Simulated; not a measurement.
# Ni2F4, a composed functional: a self-consistent calculation at fixed positions

Program: an electronic-structure code (development build), plane waves with its own PAW datasets. The cell is a known structure type with other elements put in, then strained and with its atoms displaced. It was generated, and needn't be a real material.

## Input

Lengths are in Å, energies in eV and positions fractional. Keys for the starting density, mixing and convergence are left out.

```yaml
crystal:
  lattice:
    - [3.253842, -0.014281, -0.112658]
    - [-0.019719, 4.484779, 0.005742]
    - [0.373273, 0.003445, 4.065372]
  atoms:
    - { symbol: Ni, position: [0.972811, 0.02745, 0.946649], spin: 2.0 }
    - { symbol: Ni, position: [0.559705, 0.515708, 0.524766], spin: -2.0 }
    - { symbol: F, position: [0.980803, 0.311416, 0.35303] }
    - { symbol: F, position: [0.503306, 0.79985, 0.211886] }
    - { symbol: F, position: [0.110868, 0.748826, 0.671785] }
    - { symbol: F, position: [0.476251, 0.224193, 0.824073] }
kpoints:
  mp_grid: { grid: [6, 4, 5], shift: [0, 0, 0] }
magnetization:
  spin_polarized: true
scf:
  occupations: { method: fermi_dirac }
hamiltonian:
  pseudopotentials: { kind: paw }
  xc:
    exchange: pbe
    correlation: pbe
    exx: [{ coeff: 0.212, omega: 0.45 }, { coeff: 0.035 }]
basis:
  ecutwfc: 420
```

## Result

- Free energy: -14908.7983 eV per cell, -2484.7997 eV per atom (its zero depends on the PAW datasets)
- Energy extrapolated to zero smearing: -14908.7983 eV per cell
- Valence electrons: 64
- k-points at the start of the run: 62
- Spin: collinear
- Total spin moment of the cell: about 0.0 μB

Electrons near each atom are the smooth valence density's integral over a sphere (radii in Å: Ni 1.38, F 0.96). The spheres may overlap, only waves up to 11 Å⁻¹ are summed, and the values aren't ionic charges. The spin moments are the program's own, from other spheres that don't overlap.

| Atom | Electrons | Spin moment, μB |
|---|---|---|
| Ni 1 | 18.10 | 1.63 |
| Ni 2 | 18.64 | -1.64 |
| F 3 | 6.84 | -0.04 |
| F 4 | 6.80 | 0.01 |
| F 5 | 6.89 | -0.01 |
| F 6 | 6.88 | 0.03 |

Long-wave Fourier components of the smooth valence density, as its integral over the cell times exp(-iG·r), in electrons:

| h k l | d, Å | Re | Im |
|---|---|---|---|
| 0 1 0 | 4.485 | 0.38 | -0.85 |
| 0 0 1 | 4.076 | -3.09 | 7.22 |
| 1 0 0 | 3.250 | -0.56 | 3.76 |
| 0 1 1 | 3.020 | 29.3 | -1.12 |
| 0 1 -1 | 3.013 | 26.1 | -7.22 |
| 1 -1 0 | 2.643 | 16.7 | 1.18 |
| 1 1 0 | 2.621 | 22.5 | -6.71 |
| 1 0 1 | 2.615 | 17.6 | 0.43 |
| 1 0 -1 | 2.474 | 11.9 | -3.71 |
| 1 -1 1 | 2.265 | 15.4 | 10.7 |
| 1 1 1 | 2.253 | -14.6 | 16.2 |
| 0 2 0 | 2.242 | 6.41 | -1.87 |
| 1 -1 -1 | 2.173 | -11.5 | -0.61 |
| 1 1 -1 | 2.159 | 12.4 | -1.90 |

This state isn't known to be the ground state.
